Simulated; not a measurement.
# Mo4Pd2O8, r2SCAN: a self-consistent calculation at fixed positions

Program: an electronic-structure code (development build), plane waves with its own PAW datasets. The cell is a known structure type with other elements put in, at an estimated volume. It was generated, and needn't be a real material.

## Input

Lengths are in Å, energies in eV and positions fractional. Keys for the starting density, mixing and convergence are left out.

```yaml
crystal:
  lattice:
    - [0.0, 4.358906, 4.358906]
    - [4.358906, 0.0, 4.358906]
    - [4.358906, 4.358906, 0.0]
  atoms:
    - { symbol: Mo, position: [0.5, 0.5, 0.5] }
    - { symbol: Mo, position: [0.0, 0.5, 0.5] }
    - { symbol: Mo, position: [0.5, 0.5, 0.0] }
    - { symbol: Mo, position: [0.5, 0.0, 0.5] }
    - { symbol: Pd, position: [0.875, 0.875, 0.875] }
    - { symbol: Pd, position: [0.125, 0.125, 0.125] }
    - { symbol: O, position: [0.25, 0.25, 0.25] }
    - { symbol: O, position: [0.25, 0.75, 0.75] }
    - { symbol: O, position: [0.25, 0.25, 0.75] }
    - { symbol: O, position: [0.75, 0.25, 0.75] }
    - { symbol: O, position: [0.75, 0.25, 0.25] }
    - { symbol: O, position: [0.75, 0.75, 0.75] }
    - { symbol: O, position: [0.25, 0.75, 0.25] }
    - { symbol: O, position: [0.75, 0.75, 0.25] }
kpoints:
  mp_grid: { grid: [4, 4, 4], shift: [0.0, 0.0, 0.0] }
magnetization:
  spin_polarized: false
scf:
  occupations: { method: fermi_dirac, width: 0.1359 }
  lower_state_search: "off"
hamiltonian:
  pseudopotentials: { kind: paw }
  xc: r2scan
basis:
  ecutwfc: 500
```

## Result

- Free energy: -38382.1364 eV per cell, -2741.5812 eV per atom (its zero depends on the PAW datasets)
- Energy extrapolated to zero smearing: -38381.8998 eV per cell
- Valence electrons: 140
- k-points at the start of the run: 8
- Spin: not polarised

Electrons near each atom are the smooth valence density's integral over a sphere (radii in Å: Mo 1.40, Pd 1.40, O 0.95). The spheres may overlap, only waves up to 11 Å⁻¹ are summed, and the values aren't ionic charges.

| Atom | Electrons |
|---|---|
| Mo 1 | 12.61 |
| Mo 2 | 12.61 |
| Mo 3 | 12.61 |
| Mo 4 | 12.61 |
| Pd 5 | 18.23 |
| Pd 6 | 18.23 |
| O 7 | 5.76 |
| O 8 | 5.76 |
| O 9 | 5.76 |
| O 10 | 5.76 |
| O 11 | 5.76 |
| O 12 | 5.76 |
| O 13 | 5.76 |
| O 14 | 5.76 |

Long-wave Fourier components of the smooth valence density, as its integral over the cell times exp(-iG·r), in electrons:

| h k l | d, Å | Re | Im |
|---|---|---|---|
| 0 0 1 | 5.033 | -0.47 | 0.00 |
| 0 1 0 | 5.033 | -0.47 | 0.00 |
| 1 0 0 | 5.033 | -0.47 | 0.00 |
| 1 1 1 | 5.033 | 0.47 | 0.00 |
| 0 1 -1 | 3.082 | 23.7 | 0.00 |
| 1 0 -1 | 3.082 | 23.7 | 0.00 |
| 1 1 2 | 3.082 | -23.7 | 0.00 |
| 1 -1 0 | 3.082 | 23.7 | 0.00 |
| 1 2 1 | 3.082 | -23.7 | 0.00 |
| 2 1 1 | 3.082 | -23.7 | 0.00 |
| 0 1 2 | 2.628 | -27.8 | 0.00 |
| 0 2 1 | 2.628 | -27.8 | 0.00 |
| 1 0 2 | 2.628 | -27.8 | 0.00 |
| 1 1 -1 | 2.628 | 27.8 | 0.00 |

This state isn't known to be the ground state.
